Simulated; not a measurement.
# YP, PBEsol +U: a self-consistent calculation at fixed positions

Program: an electronic-structure code (development build), plane waves with its own PAW datasets. The cell is a known structure type with other elements put in, at an estimated volume. It was generated, and needn't be a real material.

## Input

Lengths are in Å, energies in eV and positions fractional. Keys for the starting density, mixing and convergence are left out.

```yaml
crystal:
  lattice:
    - [0.0, 2.812745, 2.812745]
    - [2.812745, 0.0, 2.812745]
    - [2.812745, 2.812745, 0.0]
  atoms:
    - { symbol: "Y", position: [0.0, 0.0, 0.0] }
    - { symbol: P, position: [0.5, 0.5, 0.5] }
kpoints:
  mp_grid: { grid: [6, 6, 6], shift: [0.0, 0.0, 0.0] }
magnetization:
  spin_polarized: false
scf:
  occupations: { method: gaussian, width: 0.1394 }
  lower_state_search: "off"
hamiltonian:
  pseudopotentials: { kind: paw }
  xc: pbesol
  hubbard:
    projectors: all-electron-ortho-atomic
    sites: [{ species: "Y", l: d, u_eff: 2.25 }]
basis:
  ecutwfc: 420
```

## Result

- Free energy: -4536.7106 eV per cell, -2268.3553 eV per atom (its zero depends on the PAW datasets)
- Energy extrapolated to zero smearing: -4536.7103 eV per cell
- Valence electrons: 16
- k-points at the start of the run: 16
- Spin: not polarised

Electrons near each atom are the smooth valence density's integral over a sphere (radii in Å: Y 1.40, P 1.39). The spheres may overlap, only waves up to 11 Å⁻¹ are summed, and the values aren't ionic charges.

| Atom | Electrons |
|---|---|
| Y 1 | 8.86 |
| P 2 | 4.70 |

Eigenvalues of the Hubbard occupation matrices (for one spin):

- Y 1 4d: 0.13 0.13 0.13 0.29 0.29

Long-wave Fourier components of the smooth valence density, as the integral over the cell of the density times exp(-iG·r), in electrons:

| h k l | d, Å | Re | Im |
|---|---|---|---|
| 0 0 1 | 3.248 | 3.48 | 0.00 |
| 0 1 0 | 3.248 | 3.48 | 0.00 |
| 1 0 0 | 3.248 | 3.48 | 0.00 |
| 1 1 1 | 3.248 | 3.48 | 0.00 |
| 0 1 1 | 2.813 | 6.43 | 0.00 |
| 1 0 1 | 2.813 | 6.43 | 0.00 |
| 1 1 0 | 2.813 | 6.43 | 0.00 |
| 0 1 -1 | 1.989 | 3.07 | 0.00 |
| 1 0 -1 | 1.989 | 3.07 | 0.00 |
| 1 1 2 | 1.989 | 3.07 | 0.00 |
| 1 2 1 | 1.989 | 3.07 | 0.00 |
| 1 -1 0 | 1.989 | 3.07 | 0.00 |
| 2 1 1 | 1.989 | 3.07 | 0.00 |
| 0 1 2 | 1.696 | 2.03 | 0.00 |

This state isn't known to be the ground state.
